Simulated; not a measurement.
# Pr4Ga4Mg2, a composed functional: a self-consistent calculation at fixed positions

Program: an electronic-structure code (development build), plane waves with its own PAW datasets. The cell is a known structure type with other elements put in, then strained and with its atoms displaced. It was generated, and needn't be a real material.

## Input

Lengths are in Å, energies in eV and positions fractional. Keys for the starting density, mixing and convergence are left out.

```yaml
crystal:
  lattice:
    - [7.374199, 0.096395, 0.091435]
    - [0.096395, 7.382949, 0.05318]
    - [0.053853, 0.031322, 4.364315]
  atoms:
    - { symbol: Pr, position: [0.186077, 0.648543, 0.50316] }
    - { symbol: Pr, position: [0.332134, 0.172833, 0.493526] }
    - { symbol: Pr, position: [0.827952, 0.302946, 0.458113] }
    - { symbol: Pr, position: [0.681885, 0.825471, 0.491951] }
    - { symbol: Ga, position: [0.364291, 0.878673, 0.013041] }
    - { symbol: Ga, position: [0.120374, 0.423123, 0.051267] }
    - { symbol: Ga, position: [0.635808, 0.176368, 0.985439] }
    - { symbol: Ga, position: [0.862609, 0.586449, 0.00894] }
    - { symbol: Mg, position: [0.990867, 0.984594, 0.009688] }
    - { symbol: Mg, position: [0.507997, 0.490816, 0.011534] }
kpoints:
  mp_grid: { grid: [3, 3, 4], shift: [0.0, 0.5, 0.0] }
magnetization:
  spin_polarized: false
scf:
  occupations: { method: cold, width: 0.021 }
  lower_state_search: "off"
hamiltonian:
  pseudopotentials: { kind: paw }
  xc: { exchange: slater, correlation: lda }
basis:
  ecutwfc: 420
```

## Result

- Free energy: -45639.5002 eV per cell, -4563.9500 eV per atom (its zero depends on the PAW datasets)
- Energy extrapolated to zero smearing: -45639.4977 eV per cell
- Valence electrons: 124
- k-points at the start of the run: 19
- Spin: not polarised

Electrons near each atom are the smooth valence density's integral over a sphere (radii in Å: Pr 1.40, Ga 1.40, Mg 1.40). The spheres may overlap, only waves up to 11 Å⁻¹ are summed, and the values aren't ionic charges.

| Atom | Electrons |
|---|---|
| Pr 1 | 10.51 |
| Pr 2 | 10.44 |
| Pr 3 | 10.52 |
| Pr 4 | 10.41 |
| Ga 5 | 12.08 |
| Ga 6 | 12.42 |
| Ga 7 | 12.25 |
| Ga 8 | 12.33 |
| Mg 9 | 8.92 |
| Mg 10 | 9.06 |

Long-wave Fourier components of the smooth valence density, as its integral over the cell times exp(-iG·r), in electrons:

| h k l | d, Å | Re | Im |
|---|---|---|---|
| 0 1 0 | 7.380 | -7.00 | -3.02 |
| 1 0 0 | 7.371 | 0.23 | 1.94 |
| 1 1 0 | 5.284 | -7.43 | 2.03 |
| 1 -1 0 | 5.149 | -18.3 | -2.51 |
| 0 0 1 | 4.363 | 25.6 | -7.93 |
| 1 0 1 | 3.795 | -0.38 | -1.10 |
| 0 1 1 | 3.779 | -7.21 | 3.31 |
| 0 1 -1 | 3.733 | -3.85 | -3.73 |
| 1 0 -1 | 3.715 | 1.94 | 5.37 |
| 0 2 0 | 3.690 | 4.16 | 1.24 |
| 2 0 0 | 3.685 | -5.74 | 1.53 |
| 1 1 1 | 3.411 | 4.17 | 0.68 |
| 1 -1 1 | 3.341 | -0.93 | -6.10 |
| 1 2 0 | 3.334 | 17.2 | -7.90 |

This state isn't known to be the ground state.
